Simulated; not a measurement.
# MoK4O8, PBEsol: a self-consistent calculation at fixed positions

Program: an electronic-structure code (development build), plane waves with its own PAW datasets. The cell is a crystal's, with a point defect. It was generated, and needn't be a real material.

## Input

Lengths are in Å, energies in eV and positions fractional. Keys for the starting density, mixing and convergence are left out.

```yaml
crystal:
  lattice:
    - [0.018354, 6.032099, -0.002948]
    - [6.081389, -2.997415, -0.067907]
    - [3.305724, 0.013172, -6.768152]
  atoms:
    - { symbol: Mo, position: [0.164604, 0.342736, 0.784083] }
    - { symbol: K, position: [0.849888, 0.68827, 0.741714] }
    - { symbol: K, position: [0.149902, 0.304712, 0.266981] }
    - { symbol: K, position: [0.517986, 0.014117, 0.756304] }
    - { symbol: K, position: [0.501638, 0.005435, 0.217506] }
    - { symbol: O, position: [0.33849, 0.659627, 0.622663] }
    - { symbol: O, position: [0.659365, 0.327193, 0.384771] }
    - { symbol: O, position: [0.092889, 0.1713, 0.657677] }
    - { symbol: O, position: [0.905803, 0.826013, 0.356732] }
    - { symbol: O, position: [0.396937, 0.282576, 0.927603] }
    - { symbol: O, position: [0.082382, 0.718936, 0.077452] }
    - { symbol: O, position: [0.623843, 0.722465, 0.081736] }
    - { symbol: O, position: [0.899565, 0.289031, 0.924361] }
kpoints:
  mp_grid: { grid: [4, 4, 3], shift: [0.0, 0.5, 0.0] }
magnetization:
  spin_polarized: false
scf:
  occupations: { method: fermi_dirac }
  lower_state_search: "off"
hamiltonian:
  pseudopotentials: { kind: paw }
  xc: pbesol
basis:
  ecutwfc: 420
```

## Result

- Free energy: -15437.2469 eV per cell, -1187.4805 eV per atom (its zero depends on the PAW datasets)
- Energy extrapolated to zero smearing: -15436.8791 eV per cell
- Valence electrons: 98
- k-points at the start of the run: 24
- Spin: not polarised

Electrons near each atom are the smooth valence density's integral over a sphere (radii in Å: Mo 1.40, K 1.40, O 0.95). The spheres may overlap, only waves up to 11 Å⁻¹ are summed, and the values aren't ionic charges.

| Atom | Electrons |
|---|---|
| Mo 1 | 14.65 |
| K 2 | 7.86 |
| K 3 | 7.84 |
| K 4 | 7.85 |
| K 5 | 7.86 |
| O 6 | 5.69 |
| O 7 | 5.19 |
| O 8 | 5.78 |
| O 9 | 5.18 |
| O 10 | 5.61 |
| O 11 | 5.16 |
| O 12 | 5.17 |
| O 13 | 5.75 |

Long-wave Fourier components of the smooth valence density, as its integral over the cell times exp(-iG·r), in electrons:

| h k l | d, Å | Re | Im |
|---|---|---|---|
| 0 0 1 | 6.730 | 8.43 | 12.0 |
| 0 1 1 | 5.651 | 5.58 | -8.60 |
| 0 1 0 | 5.442 | -1.86 | -10.5 |
| 1 0 0 | 5.287 | 3.94 | -7.53 |
| 1 -1 0 | 5.265 | 3.73 | 8.77 |
| 1 0 1 | 4.686 | 7.33 | 4.17 |
| 1 -1 -1 | 4.666 | 6.67 | -3.13 |
| 1 0 -1 | 3.776 | -9.34 | -5.32 |
| 1 -1 1 | 3.770 | -10.7 | 4.05 |
| 0 1 2 | 3.700 | 14.2 | 3.17 |
| 0 1 -1 | 3.527 | -8.52 | 3.35 |
| 1 1 1 | 3.366 | -5.87 | -7.17 |
| 0 0 2 | 3.365 | -20.7 | 2.17 |
| 1 -2 -1 | 3.347 | -5.44 | 7.38 |

This state isn't known to be the ground state.
